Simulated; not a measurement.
# PbSbS4Li2, PBE: a self-consistent calculation at fixed positions

Program: an electronic-structure code (development build), plane waves with its own PAW datasets. The cell is a known structure type with other elements put in, at an estimated volume. It was generated, and needn't be a real material.

## Input

Lengths are in Å, energies in eV and positions fractional. Keys for the starting density, mixing and convergence are left out.

```yaml
crystal:
  lattice:
    - [-3.30712, 3.30712, 3.934785]
    - [3.30712, -3.30712, 3.934785]
    - [3.30712, 3.30712, -3.934785]
  atoms:
    - { symbol: Pb, position: [0.0, 0.0, 0.0] }
    - { symbol: Sb, position: [0.5, 0.5, 0.0] }
    - { symbol: S, position: [0.4654, 0.4654, 0.606] }
    - { symbol: S, position: [0.5346, 0.1406, 0.0] }
    - { symbol: S, position: [0.8594, 0.8594, 0.394] }
    - { symbol: S, position: [0.1406, 0.5346, 0.0] }
    - { symbol: Li, position: [0.75, 0.25, 0.5] }
    - { symbol: Li, position: [0.25, 0.75, 0.5] }
kpoints:
  mp_grid: { grid: [4, 4, 4], shift: [0.0, 0.0, 0.0] }
magnetization:
  spin_polarized: false
scf:
  occupations: { method: fermi_dirac, width: 0.0298 }
  lower_state_search: "off"
hamiltonian:
  pseudopotentials: { kind: paw }
  xc: pbe
basis:
  ecutwfc: 420
```

## Result

- Free energy: -22412.0665 eV per cell, -2801.5083 eV per atom (its zero depends on the PAW datasets)
- Energy extrapolated to zero smearing: -22412.0602 eV per cell
- Valence electrons: 59
- k-points at the start of the run: 13
- Spin: not polarised

Electrons near each atom are the smooth valence density's integral over a sphere (radii in Å: Pb 1.40, Sb 1.40, S 1.32, Li 1.40). The spheres may overlap, only waves up to 11 Å⁻¹ are summed, and the values aren't ionic charges.

| Atom | Electrons |
|---|---|
| Pb 1 | 11.84 |
| Sb 2 | 13.69 |
| S 3 | 5.46 |
| S 4 | 5.46 |
| S 5 | 5.46 |
| S 6 | 5.46 |
| Li 7 | 2.75 |
| Li 8 | 2.75 |

Long-wave Fourier components of the smooth valence density, as its integral over the cell times exp(-iG·r), in electrons:

| h k l | d, Å | Re | Im |
|---|---|---|---|
| 1 0 -1 | 5.063 | -4.22 | 0.00 |
| 0 1 0 | 5.063 | -4.22 | 0.00 |
| 0 1 -1 | 5.063 | -4.22 | 0.00 |
| 1 0 0 | 5.063 | -4.22 | 0.00 |
| 0 0 1 | 4.677 | 19.2 | 0.00 |
| 1 -1 0 | 4.677 | 19.2 | 0.00 |
| 1 1 -1 | 3.935 | 8.84 | 0.00 |
| 1 -1 -1 | 3.307 | 11.8 | 0.00 |
| 1 -1 1 | 3.307 | 11.8 | 0.00 |
| 0 2 -1 | 3.011 | 19.5 | -8.60 |
| 1 1 0 | 3.011 | 19.5 | 8.60 |
| 1 1 -2 | 3.011 | 19.5 | 8.60 |
| 2 0 -1 | 3.011 | 19.5 | -8.60 |
| 0 1 1 | 2.769 | -0.14 | -4.68 |

This state isn't known to be the ground state.
